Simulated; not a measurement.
# Pt4In2Sr3Ca, PBE: a self-consistent calculation at fixed positions

Program: an electronic-structure code (development build), plane waves with its own PAW datasets. The cell is a crystal's, with a point defect. It was generated, and needn't be a real material.

## Input

Lengths are in Å, energies in eV and positions fractional. Keys for the starting density, mixing and convergence are left out.

```yaml
crystal:
  lattice:
    - [5.209347, 3.033962, 0.034858]
    - [5.204198, -3.025136, 0.046686]
    - [1.854371, 0.01759, -8.224394]
  atoms:
    - { symbol: Pt, position: [0.187234, 0.02961, 0.020112] }
    - { symbol: Pt, position: [0.962341, 0.725928, 0.512772] }
    - { symbol: Pt, position: [0.717033, 0.98426, 0.010228] }
    - { symbol: Pt, position: [0.050005, 0.231398, 0.496566] }
    - { symbol: In, position: [0.125307, 0.848731, 0.785007] }
    - { symbol: In, position: [0.913148, 0.041367, 0.254799] }
    - { symbol: Sr, position: [0.51388, 0.194155, 0.66885] }
    - { symbol: Ca, position: [0.839717, 0.486507, 0.862268] }
    - { symbol: Sr, position: [0.508884, 0.843298, 0.341516] }
    - { symbol: Sr, position: [0.2807, 0.456755, 0.142286] }
kpoints:
  mp_grid: { grid: [4, 4, 3], shift: [0.0, 0.0, 0.5] }
magnetization:
  spin_polarized: false
scf:
  occupations: { method: fermi_dirac }
  lower_state_search: "off"
hamiltonian:
  pseudopotentials: { kind: paw }
  xc: pbe
basis:
  ecutwfc: 420
```

## Result

- Free energy: -73742.9044 eV per cell, -7374.2904 eV per atom (its zero depends on the PAW datasets)
- Energy extrapolated to zero smearing: -73742.8167 eV per cell
- Valence electrons: 138
- k-points at the start of the run: 26
- Spin: not polarised

Electrons near each atom are the smooth valence density's integral over a sphere (radii in Å: Pt 1.40, In 1.40, Sr 1.40, Ca 1.40). The spheres may overlap, only waves up to 11 Å⁻¹ are summed, and the values aren't ionic charges.

| Atom | Electrons |
|---|---|
| Pt 1 | 17.16 |
| Pt 2 | 16.93 |
| Pt 3 | 16.98 |
| Pt 4 | 16.87 |
| In 5 | 11.59 |
| In 6 | 11.91 |
| Sr 7 | 8.05 |
| Ca 8 | 8.45 |
| Sr 9 | 8.15 |
| Sr 10 | 8.08 |

Long-wave Fourier components of the smooth valence density, as its integral over the cell times exp(-iG·r), in electrons:

| h k l | d, Å | Re | Im |
|---|---|---|---|
| 0 0 1 | 8.239 | 4.38 | -2.16 |
| 1 0 0 | 5.208 | 36.6 | -1.84 |
| 0 1 0 | 5.204 | 37.7 | 1.11 |
| 1 1 0 | 5.088 | -0.21 | 4.98 |
| 1 1 1 | 4.810 | 8.39 | -0.08 |
| 1 0 1 | 4.643 | -14.4 | 2.09 |
| 0 1 1 | 4.625 | 14.9 | -9.44 |
| 0 1 -1 | 4.205 | 20.2 | 7.55 |
| 1 0 -1 | 4.195 | -15.7 | -2.60 |
| 0 0 2 | 4.119 | 27.7 | -0.99 |
| 1 1 -1 | 3.969 | 9.47 | 1.15 |
| 1 1 2 | 3.597 | -2.02 | -5.52 |
| 1 0 2 | 3.423 | 8.78 | 5.61 |
| 0 1 2 | 3.409 | 0.61 | -5.66 |

This state isn't known to be the ground state.
